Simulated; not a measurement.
# LiCs2F6Si, PBE: a self-consistent calculation at fixed positions

Program: an electronic-structure code (development build), plane waves with its own PAW datasets. The cell is a known structure type with other elements put in, at an estimated volume. It was generated, and needn't be a real material.

## Input

Lengths are in Å, energies in eV and positions fractional. Keys for the starting density, mixing and convergence are left out.

```yaml
crystal:
  lattice:
    - [3.106371, 5.38039, 0.0]
    - [-3.106371, 5.38039, 0.0]
    - [0.0, 0.0, 5.056491]
  atoms:
    - { symbol: Li, position: [0.0, 0.0, 0.5] }
    - { symbol: Cs, position: [0.3333, 0.3333, 0.2699] }
    - { symbol: Cs, position: [0.6666, 0.6667, 0.7301] }
    - { symbol: F, position: [0.1388, 0.1392, 0.7618] }
    - { symbol: F, position: [0.722, 0.1388, 0.7618] }
    - { symbol: F, position: [0.1392, 0.722, 0.7618] }
    - { symbol: F, position: [0.278, 0.8608, 0.2382] }
    - { symbol: F, position: [0.8608, 0.8612, 0.2382] }
    - { symbol: F, position: [0.8612, 0.278, 0.2382] }
    - { symbol: Si, position: [0.0, 0.0, 0.0] }
kpoints:
  mp_grid: { grid: [4, 4, 4], shift: [0.0, 0.0, 0.5] }
magnetization:
  spin_polarized: false
scf:
  occupations: { method: fermi_dirac }
  lower_state_search: "off"
hamiltonian:
  pseudopotentials: { kind: paw }
  xc: pbe
basis:
  ecutwfc: 420
```

## Result

- Free energy: -17042.0113 eV per cell, -1704.2011 eV per atom (its zero depends on the PAW datasets)
- Energy extrapolated to zero smearing: -17041.9603 eV per cell
- Valence electrons: 67
- k-points at the start of the run: 20
- Spin: not polarised

Electrons near each atom are the smooth valence density's integral over a sphere (radii in Å: Li 1.40, Cs 1.40, F 0.96, Si 1.40). The spheres may overlap, only waves up to 11 Å⁻¹ are summed, and the values aren't ionic charges.

| Atom | Electrons |
|---|---|
| Li 1 | 3.80 |
| Cs 2 | 6.70 |
| Cs 3 | 6.70 |
| F 4 | 6.71 |
| F 5 | 6.71 |
| F 6 | 6.71 |
| F 7 | 6.71 |
| F 8 | 6.71 |
| F 9 | 6.71 |
| Si 10 | 4.32 |

Long-wave Fourier components of the smooth valence density, as its integral over the cell times exp(-iG·r), in electrons:

| h k l | d, Å | Re | Im |
|---|---|---|---|
| 0 1 0 | 5.380 | 13.3 | 0.00 |
| 1 1 0 | 5.380 | 13.3 | 0.00 |
| 1 0 0 | 5.380 | 13.3 | 0.00 |
| 0 0 1 | 5.056 | 1.36 | 0.00 |
| 0 1 1 | 3.685 | 0.21 | 0.00 |
| 0 1 -1 | 3.685 | 1.58 | 0.00 |
| 1 0 1 | 3.685 | 0.21 | 0.00 |
| 1 0 -1 | 3.685 | 1.58 | 0.00 |
| 1 1 1 | 3.685 | 1.58 | 0.00 |
| 1 1 -1 | 3.685 | 0.21 | 0.00 |
| 1 2 0 | 3.106 | 1.07 | 0.05 |
| 1 -1 0 | 3.106 | 1.07 | 0.05 |
| 2 1 0 | 3.106 | 1.07 | -0.05 |
| 0 2 0 | 2.690 | -13.2 | 0.00 |

This state isn't known to be the ground state.
